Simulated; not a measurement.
# Co2P2, r2SCAN: a self-consistent calculation at fixed positions

Program: an electronic-structure code (development build), plane waves with its own PAW datasets. The cell is a known structure type with other elements put in, at an estimated volume. It was generated, and needn't be a real material.

## Input

Lengths are in Å, energies in eV and positions fractional. Keys for the starting density, mixing and convergence are left out.

```yaml
crystal:
  lattice:
    - [2.70048168, 2.70048168, 0.0]
    - [-2.70048168, 2.70048168, 0.0]
    - [0.0, 0.0, 5.40096337]
  atoms:
    - { symbol: Co, position: [0.0, 0.0, 0.0], spin: 4.0 }
    - { symbol: Co, position: [0.5, 0.5, 0.5], spin: 4.0 }
    - { symbol: P, position: [0.5, 0.0, 0.25] }
    - { symbol: P, position: [0.0, 0.5, 0.75] }
kpoints:
  mp_grid: { grid: [5, 5, 4], shift: [0.0, 0.0, 0.0] }
magnetization:
  spin_polarized: true
scf:
  occupations: { method: gaussian, width: 0.0504 }
hamiltonian:
  pseudopotentials: { kind: paw }
  xc: r2scan
basis:
  ecutwfc: 500
```

## Result

- Free energy: -11780.5412 eV per cell, -2945.1353 eV per atom (its zero depends on the PAW datasets)
- Energy extrapolated to zero smearing: -11780.5397 eV per cell
- Valence electrons: 44
- k-points at the start of the run: 51 (the crystal's symmetry wasn't imposed)
- Spin: collinear
- Total spin moment of the cell: about 0.0 μB

Electrons near each atom are the smooth valence density's integral over a sphere (radii in Å: Co 1.39, P 1.39). The spheres may overlap, only waves up to 11 Å⁻¹ are summed, and the values aren't ionic charges. The spin moments are the program's own, from other spheres that don't overlap.

| Atom | Electrons | Spin moment, μB |
|---|---|---|
| Co 1 | 16.56 | -1.63 |
| Co 2 | 16.56 | 1.63 |
| P 3 | 4.51 | 0.00 |
| P 4 | 4.51 | 0.00 |

Long-wave Fourier components of the smooth valence density, as its integral over the cell times exp(-iG·r), in electrons:

| h k l | d, Å | Re | Im |
|---|---|---|---|
| 0 1 1 | 3.118 | 25.5 | -3.79 |
| 0 1 -1 | 3.118 | 25.5 | 3.79 |
| 1 0 1 | 3.118 | 25.5 | 3.79 |
| 1 0 -1 | 3.118 | 25.5 | -3.79 |
| 0 0 2 | 2.700 | 21.1 | 0.00 |
| 1 1 0 | 2.700 | 21.0 | 0.00 |
| 1 -1 0 | 2.700 | 21.0 | 0.00 |
| 1 1 2 | 1.909 | 18.7 | 0.00 |
| 1 1 -2 | 1.909 | 18.7 | 0.00 |
| 1 -1 2 | 1.909 | 18.7 | 0.00 |
| 1 -1 -2 | 1.909 | 18.7 | 0.00 |
| 0 2 0 | 1.909 | 18.7 | 0.00 |
| 2 0 0 | 1.909 | 18.7 | 0.00 |
| 0 1 3 | 1.629 | 15.6 | -0.34 |

This state isn't known to be the ground state.
